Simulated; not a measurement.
# S6P2Hg2, HSE06: a self-consistent calculation at fixed positions

Program: an electronic-structure code (development build), plane waves with its own PAW datasets. The cell is strained, with displaced atoms. It was generated, and needn't be a real material.

## Input

Lengths are in Å, energies in eV and positions fractional. Keys for the starting density, mixing and convergence are left out.

```yaml
crystal:
  lattice:
    - [6.230061, -0.090068, -0.008829]
    - [-3.118292, 5.647944, 0.150006]
    - [-1.901424, -1.802859, 6.268733]
  atoms:
    - { symbol: S, position: [0.050467, 0.333427, 0.173257] }
    - { symbol: S, position: [0.915529, 0.65996, 0.823496] }
    - { symbol: S, position: [0.268479, 0.236452, 0.722573] }
    - { symbol: S, position: [0.714298, 0.767688, 0.257215] }
    - { symbol: S, position: [0.45893, 0.117642, 0.277951] }
    - { symbol: S, position: [0.502392, 0.861608, 0.725169] }
    - { symbol: P, position: [0.451278, 0.455187, 0.345236] }
    - { symbol: P, position: [0.557259, 0.560182, 0.666358] }
    - { symbol: Hg, position: [0.847321, 0.234904, 0.629654] }
    - { symbol: Hg, position: [0.122079, 0.734423, 0.338003] }
kpoints:
  mp_grid: { grid: [2, 2, 2], shift: [0, 0, 0] }
magnetization:
  spin_polarized: false
scf:
  occupations: { method: fermi_dirac, width: 0.0341 }
hamiltonian:
  pseudopotentials: { kind: paw }
  xc: hse06
basis:
  ecutwfc: 420
```

## Result

The hybrid ran on the mesh above. Its free energy and density were then corrected to a 4×4×3 mesh, by adding the change that a PBE run showed between the two meshes.

- Free energy: -34562.0095 eV per cell, -3456.2010 eV per atom (its zero depends on the PAW datasets)
- Valence electrons: 86
- k-points at the start of the run: 8
- Spin: not polarised

Electrons near each atom are the smooth valence density's integral over a sphere (radii in Å: S 1.32, P 1.39, Hg 1.40). The spheres may overlap, only waves up to 11 Å⁻¹ are summed, and the values aren't ionic charges.

| Atom | Electrons |
|---|---|
| S 1 | 5.33 |
| S 2 | 5.53 |
| S 3 | 5.35 |
| S 4 | 5.31 |
| S 5 | 5.33 |
| S 6 | 5.33 |
| P 7 | 5.18 |
| P 8 | 5.58 |
| Hg 9 | 18.52 |
| Hg 10 | 18.58 |

Long-wave Fourier components of the smooth valence density, as the integral over the cell of the density times exp(-iG·r), in electrons:

| h k l | d, Å | Re | Im |
|---|---|---|---|
| 0 0 1 | 6.311 | -23.7 | -2.00 |
| 1 -1 0 | 5.430 | -16.4 | 0.38 |
| 0 1 0 | 5.418 | -4.15 | 0.62 |
| 1 0 0 | 5.041 | 13.0 | 1.94 |
| 1 0 -1 | 4.902 | 12.7 | 1.12 |
| 0 1 -1 | 4.755 | -19.9 | 1.17 |
| 1 -1 -1 | 4.424 | 24.1 | -3.46 |
| 1 -1 1 | 3.865 | -2.05 | 0.41 |
| 0 1 1 | 3.674 | 17.5 | 4.18 |
| 1 0 1 | 3.384 | -19.3 | -4.66 |
| 1 0 -2 | 3.260 | -17.3 | 2.94 |
| 1 -2 0 | 3.217 | -22.1 | 1.24 |
| 1 1 -1 | 3.159 | -29.7 | -2.61 |
| 0 0 2 | 3.156 | -21.9 | -1.87 |

This state isn't known to be the ground state.
